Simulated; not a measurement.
# F6NiPt, PBE +U: a self-consistent calculation at fixed positions

Program: an electronic-structure code (development build), plane waves with its own PAW datasets. The cell is a crystal's, with a point defect. It was generated, and needn't be a real material.

## Input

Lengths are in Å, energies in eV and positions fractional. Keys for the starting density, mixing and convergence are left out.

```yaml
crystal:
  lattice:
    - [4.980405, -0.111963, 0.027701]
    - [-2.587165, 4.465423, -0.062117]
    - [-2.496902, 1.474244, 4.657176]
  atoms:
    - { symbol: F, position: [0.507935, 0.505725, 0.49461] }
    - { symbol: Ni, position: [0.206911, 0.092199, 0.723275] }
    - { symbol: F, position: [0.874005, 0.365977, 0.765502] }
    - { symbol: F, position: [0.646123, 0.74614, 0.756341] }
    - { symbol: F, position: [0.737811, 0.880815, 0.271576] }
    - { symbol: F, position: [0.123061, 0.639663, 0.217713] }
    - { symbol: F, position: [0.412312, 0.21087, 0.308156] }
    - { symbol: Pt, position: [0.025642, 0.030209, 0.043777] }
kpoints:
  mp_grid: { grid: [5, 4, 4], shift: [0.0, 0.0, 0.0] }
magnetization:
  spin_polarized: true
scf:
  occupations: { method: fermi_dirac }
hamiltonian:
  pseudopotentials: { kind: paw }
  xc: pbe
  hubbard:
    projectors: all-electron-ortho-atomic
    sites: [{ species: Ni, l: d, u_eff: 1.39 }]
basis:
  ecutwfc: 420
```

## Result

- Free energy: -23198.8012 eV per cell, -2899.8501 eV per atom (its zero depends on the PAW datasets)
- Energy extrapolated to zero smearing: -23198.7287 eV per cell
- Valence electrons: 78
- k-points at the start of the run: 42
- Spin: collinear
- Total spin moment of the cell: about 1.9 μB

Electrons near each atom are the smooth valence density's integral over a sphere (radii in Å: F 0.96, Ni 1.38, Pt 1.40). The spheres may overlap, only waves up to 11 Å⁻¹ are summed, and the values aren't ionic charges. The spin moments are the program's own, from other spheres that don't overlap.

| Atom | Electrons | Spin moment, μB |
|---|---|---|
| F 1 | 6.54 | 0.29 |
| Ni 2 | 17.18 | 1.12 |
| F 3 | 6.65 | 0.05 |
| F 4 | 6.58 | 0.06 |
| F 5 | 6.65 | -0.07 |
| F 6 | 6.61 | 0.06 |
| F 7 | 6.68 | 0.12 |
| Pt 8 | 17.48 | 0.13 |

Eigenvalues of the Hubbard occupation matrices (spin up; spin down):

- Ni 2 3d: 0.88 0.98 1.00 1.00 1.00; 0.17 0.56 0.96 0.98 0.99

Long-wave Fourier components of the smooth valence density, as its integral over the cell times exp(-iG·r), in electrons:

| h k l | d, Å | Re | Im |
|---|---|---|---|
| 0 0 1 | 4.686 | 3.79 | 5.62 |
| 0 1 0 | 4.230 | 17.5 | -6.08 |
| 1 -1 -1 | 4.191 | -2.50 | -3.32 |
| 1 0 0 | 4.069 | 10.3 | -8.45 |
| 1 -1 0 | 3.774 | 27.9 | -7.21 |
| 0 1 1 | 3.697 | 22.2 | 3.98 |
| 1 0 -1 | 3.642 | 16.5 | -2.16 |
| 0 1 -1 | 2.777 | 2.71 | -1.90 |
| 1 -1 -2 | 2.724 | 6.42 | 9.58 |
| 1 0 1 | 2.707 | 19.5 | 2.70 |
| 1 -2 -1 | 2.580 | -5.07 | -1.40 |
| 2 -1 -1 | 2.488 | -6.51 | 3.71 |
| 1 1 0 | 2.482 | -0.78 | -11.5 |
| 1 -1 1 | 2.394 | 3.80 | 8.76 |

This state isn't known to be the ground state.
